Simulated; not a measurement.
# Nb6C5, PBE: a self-consistent calculation at fixed positions

Program: an electronic-structure code (development build), plane waves with its own PAW datasets. The cell is strained, with displaced atoms. It was generated, and needn't be a real material.

## Input

Lengths are in Å, energies in eV and positions fractional. Keys for the starting density, mixing and convergence are left out.

```yaml
crystal:
  lattice:
    - [5.562501, 0.092363, -0.109736]
    - [2.701257, -4.653713, -0.071546]
    - [1.957519, 0.01263, -4.94346]
  atoms:
    - { symbol: Nb, position: [0.908322, 0.676577, 0.259163] }
    - { symbol: Nb, position: [0.414002, 0.674058, 0.724861] }
    - { symbol: Nb, position: [0.055626, 0.328975, 0.73144] }
    - { symbol: Nb, position: [0.522904, 0.374854, 0.288082] }
    - { symbol: C, position: [0.155194, 0.698393, 0.497008] }
    - { symbol: C, position: [0.835345, 0.354182, 0.500639] }
    - { symbol: C, position: [0.346857, 0.33089, 0.947934] }
    - { symbol: C, position: [0.650481, 0.710666, 0.990172] }
    - { symbol: Nb, position: [0.241232, 0.029619, 0.276061] }
    - { symbol: Nb, position: [0.738479, 0.98976, 0.719952] }
    - { symbol: C, position: [0.528133, 0.92653, 0.504349] }
kpoints:
  mp_grid: { grid: [4, 4, 4], shift: [0.5, 0.0, 0.5] }
magnetization:
  spin_polarized: false
scf:
  occupations: { method: fermi_dirac }
  lower_state_search: "off"
hamiltonian:
  pseudopotentials: { kind: paw }
  xc: pbe
basis:
  ecutwfc: 420
```

## Result

- Free energy: -28569.6817 eV per cell, -2597.2438 eV per atom (its zero depends on the PAW datasets)
- Energy extrapolated to zero smearing: -28569.6140 eV per cell
- Valence electrons: 98
- k-points at the start of the run: 32
- Spin: not polarised

Electrons near each atom are the smooth valence density's integral over a sphere (radii in Å: Nb 1.40, C 1.06). The spheres may overlap, only waves up to 11 Å⁻¹ are summed, and the values aren't ionic charges.

| Atom | Electrons |
|---|---|
| Nb 1 | 11.95 |
| Nb 2 | 12.30 |
| Nb 3 | 11.77 |
| Nb 4 | 11.73 |
| C 5 | 4.27 |
| C 6 | 4.26 |
| C 7 | 3.94 |
| C 8 | 4.01 |
| Nb 9 | 11.94 |
| Nb 10 | 12.15 |
| C 11 | 4.48 |

Long-wave Fourier components of the smooth valence density, as its integral over the cell times exp(-iG·r), in electrons:

| h k l | d, Å | Re | Im |
|---|---|---|---|
| 0 0 1 | 4.904 | -12.7 | 1.40 |
| 0 1 0 | 4.698 | -3.53 | 3.02 |
| 1 0 0 | 4.568 | -4.29 | -1.01 |
| 1 1 0 | 4.439 | -5.51 | -1.68 |
| 1 0 1 | 4.112 | -5.11 | -0.25 |
| 1 1 1 | 4.040 | -2.32 | 2.08 |
| 0 1 1 | 3.406 | -1.73 | 0.79 |
| 0 1 -1 | 3.378 | -2.19 | -1.80 |
| 1 0 -1 | 2.888 | 1.08 | -0.11 |
| 1 1 -1 | 2.846 | -4.79 | 0.32 |
| 2 1 1 | 2.751 | 4.01 | 1.46 |
| 1 -1 0 | 2.715 | 2.69 | 2.47 |
| 1 2 0 | 2.633 | -6.62 | -1.10 |
| 1 -1 1 | 2.603 | -23.9 | -6.06 |

This state isn't known to be the ground state.
